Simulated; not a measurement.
# YTiC2O6, a composed functional +U: a self-consistent calculation at fixed positions

Program: an electronic-structure code (development build), plane waves with its own PAW datasets. The cell is a known structure type with other elements put in, at an estimated volume. It was generated, and needn't be a real material.

## Input

Lengths are in Å, energies in eV and positions fractional. Keys for the starting density, mixing and convergence are left out.

```yaml
crystal:
  lattice:
    - [4.80214669, 0.0, 0.0]
    - [-2.40107335, 4.15878358, 0.0]
    - [-2.40107335, 1.38625753, 5.328725]
  atoms:
    - { symbol: "Y", position: [0.0, 0.0, 0.0] }
    - { symbol: Ti, position: [0.5, 0.5, 0.5] }
    - { symbol: C, position: [0.24289, 0.75711, 0.72867] }
    - { symbol: C, position: [0.75711, 0.24289, 0.27133] }
    - { symbol: O, position: [0.49193, 0.72067, 0.73179] }
    - { symbol: O, position: [0.27933, 0.03947, 0.73179] }
    - { symbol: O, position: [0.96053, 0.50807, 0.73179] }
    - { symbol: O, position: [0.50807, 0.27933, 0.26821] }
    - { symbol: O, position: [0.72067, 0.96053, 0.26821] }
    - { symbol: O, position: [0.03947, 0.49193, 0.26821] }
kpoints:
  mp_grid: { grid: [5, 5, 4], shift: [0.0, 0.0, 0.0] }
magnetization:
  spin_polarized: false
scf:
  occupations: { method: fermi_dirac }
  lower_state_search: "off"
hamiltonian:
  pseudopotentials: { kind: paw }
  xc: { exchange: rpbe, correlation: lyp }
  hubbard:
    projectors: all-electron-ortho-atomic
    sites:
      - { species: Ti, l: d, u_eff: 3.13 }
      - { species: O, l: p, u_eff: 4.18 }
basis:
  ecutwfc: 420
```

## Result

- Free energy: -10272.4632 eV per cell, -1027.2463 eV per atom (its zero depends on the PAW datasets)
- Energy extrapolated to zero smearing: -10272.3138 eV per cell
- Valence electrons: 67
- k-points at the start of the run: 51
- Spin: not polarised

Electrons near each atom are the smooth valence density's integral over a sphere (radii in Å: Y 1.40, Ti 1.40, C 1.06, O 0.95). The spheres may overlap, only waves up to 11 Å⁻¹ are summed, and the values aren't ionic charges.

| Atom | Electrons |
|---|---|
| Y 1 | 8.80 |
| Ti 2 | 11.25 |
| C 3 | 6.02 |
| C 4 | 6.02 |
| O 5 | 6.09 |
| O 6 | 6.09 |
| O 7 | 6.09 |
| O 8 | 6.09 |
| O 9 | 6.09 |
| O 10 | 6.09 |

Eigenvalues of the Hubbard occupation matrices (for one spin):

- Ti 2 3d: 0.08 0.15 0.15 0.42 0.42
- O 5 2p: 0.73 0.85 0.91
- O 6 2p: 0.73 0.85 0.91
- O 7 2p: 0.73 0.85 0.91
- O 8 2p: 0.73 0.85 0.91
- O 9 2p: 0.73 0.85 0.91
- O 10 2p: 0.73 0.85 0.91

Long-wave Fourier components of the smooth valence density, as its integral over the cell times exp(-iG·r), in electrons:

| h k l | d, Å | Re | Im |
|---|---|---|---|
| 0 0 1 | 5.329 | -6.36 | 0.00 |
| 1 0 0 | 4.025 | -3.87 | 0.00 |
| 1 -1 -1 | 4.025 | -3.87 | 0.00 |
| 0 1 0 | 4.025 | -3.87 | 0.00 |
| 1 0 -1 | 3.689 | 2.26 | 0.00 |
| 1 -1 0 | 3.689 | 2.26 | 0.00 |
| 0 1 1 | 3.689 | 2.26 | 0.00 |
| 0 1 -1 | 2.882 | 23.0 | 0.00 |
| 1 0 1 | 2.882 | 23.0 | 0.00 |
| 1 -1 -2 | 2.882 | 23.0 | 0.00 |
| 0 0 2 | 2.664 | -16.5 | 0.00 |
| 1 0 -2 | 2.535 | 1.63 | 0.00 |
| 1 -1 1 | 2.535 | 1.64 | 0.00 |
| 0 1 2 | 2.535 | 1.63 | 0.00 |

A later search on this cell and these settings reached a lower state, so the state above isn't the ground state.
